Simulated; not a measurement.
# Ba8F8Cl8H, r2SCAN: a self-consistent calculation at fixed positions

Program: an electronic-structure code (development build), plane waves with its own PAW datasets. The cell is a crystal's, with a point defect. It was generated, and needn't be a real material. It carries a charge of -1 e.

## Input

Lengths are in Å, energies in eV and positions fractional. Keys for the starting density, mixing and convergence are left out.

```yaml
crystal:
  lattice:
    - [8.949412, 4.585072, 0.009537]
    - [0.104142, 8.961859, -0.152117]
    - [0.070371, -0.125062, 7.373339]
  atoms:
    - { symbol: Ba, position: [0.11584, 0.053201, 0.223009] }
    - { symbol: Ba, position: [0.121216, 0.54683, 0.166165] }
    - { symbol: Ba, position: [0.632648, 0.294238, 0.214905] }
    - { symbol: Ba, position: [0.631709, 0.815658, 0.182057] }
    - { symbol: Ba, position: [0.374076, 0.186082, 0.80634] }
    - { symbol: Ba, position: [0.378718, 0.698778, 0.794613] }
    - { symbol: Ba, position: [0.878079, 0.442596, 0.794825] }
    - { symbol: Ba, position: [0.892215, 0.919616, 0.814398] }
    - { symbol: F, position: [0.380008, 0.458794, 0.995033] }
    - { symbol: F, position: [0.378681, 0.897728, 0.998959] }
    - { symbol: F, position: [0.868573, 0.19672, 0.007622] }
    - { symbol: F, position: [0.861424, 0.700829, 0.02112] }
    - { symbol: F, position: [0.114244, 0.342101, 0.979893] }
    - { symbol: F, position: [0.125357, 0.81947, 0.986656] }
    - { symbol: F, position: [0.606993, 0.071068, 0.000223] }
    - { symbol: F, position: [0.627128, 0.557658, 0.018941] }
    - { symbol: Cl, position: [0.117308, 0.063852, 0.662443] }
    - { symbol: Cl, position: [0.138003, 0.533275, 0.632821] }
    - { symbol: Cl, position: [0.644411, 0.281855, 0.678594] }
    - { symbol: Cl, position: [0.641739, 0.806828, 0.615991] }
    - { symbol: Cl, position: [0.374494, 0.176032, 0.326597] }
    - { symbol: Cl, position: [0.385371, 0.681912, 0.35217] }
    - { symbol: Cl, position: [0.868839, 0.437457, 0.33415] }
    - { symbol: Cl, position: [0.880626, 0.950009, 0.363145] }
    - { symbol: H, position: [0.129648, 0.890261, 0.526176] }
kpoints:
  mp_grid: { grid: [2, 3, 3], shift: [0.5, 0.0, 0.5] }
magnetization:
  spin_polarized: false
scf:
  occupations: { method: fermi_dirac }
  lower_state_search: "off"
hamiltonian:
  pseudopotentials: { kind: paw }
  xc: r2scan
total_charge: -1
basis:
  ecutwfc: 500
```

## Result

- Free energy: -62928.2117 eV per cell, -2517.1285 eV per atom (its zero depends on the PAW datasets)
- Energy extrapolated to zero smearing: -62928.2092 eV per cell
- Valence electrons: 194
- k-points at the start of the run: 9
- Spin: not polarised

Electrons near each atom are the smooth valence density's integral over a sphere (radii in Å: Ba 1.40, F 0.96, Cl 1.28, H 0.66). The spheres may overlap, only waves up to 11 Å⁻¹ are summed, and the values aren't ionic charges.

| Atom | Electrons |
|---|---|
| Ba 1 | 7.34 |
| Ba 2 | 7.39 |
| Ba 3 | 7.33 |
| Ba 4 | 7.39 |
| Ba 5 | 7.32 |
| Ba 6 | 7.39 |
| Ba 7 | 7.33 |
| Ba 8 | 7.35 |
| F 9 | 6.73 |
| F 10 | 6.76 |
| F 11 | 6.73 |
| F 12 | 6.78 |
| F 13 | 6.78 |
| F 14 | 6.75 |
| F 15 | 6.75 |
| F 16 | 6.73 |
| Cl 17 | 6.30 |
| Cl 18 | 6.23 |
| Cl 19 | 6.24 |
| Cl 20 | 6.24 |
| Cl 21 | 6.25 |
| Cl 22 | 6.24 |
| Cl 23 | 6.25 |
| Cl 24 | 6.25 |
| H 25 | 0.65 |

Long-wave Fourier components of the smooth valence density, as the integral over the cell of the density times exp(-iG·r), in electrons:

| h k l | d, Å | Re | Im |
|---|---|---|---|
| 1 0 0 | 8.894 | 1.95 | 1.36 |
| 1 1 0 | 8.077 | 2.03 | -0.96 |
| 0 1 0 | 7.924 | 0.76 | 1.91 |
| 0 0 1 | 7.369 | 44.8 | -0.85 |
| 1 0 1 | 5.730 | 2.05 | 2.53 |
| 1 0 -1 | 5.620 | -5.58 | -1.26 |
| 0 1 -1 | 5.505 | -4.36 | 1.71 |
| 1 1 -1 | 5.504 | 0.40 | 1.02 |
| 1 1 1 | 5.385 | -1.89 | 1.81 |
| 0 1 1 | 5.294 | -3.43 | 1.16 |
| 2 1 0 | 4.999 | -0.02 | -1.80 |
| 1 -1 0 | 4.891 | -2.33 | 2.30 |
| 1 2 0 | 4.478 | 9.25 | 1.92 |
| 2 0 0 | 4.447 | 0.61 | -0.85 |

This state isn't known to be the ground state.
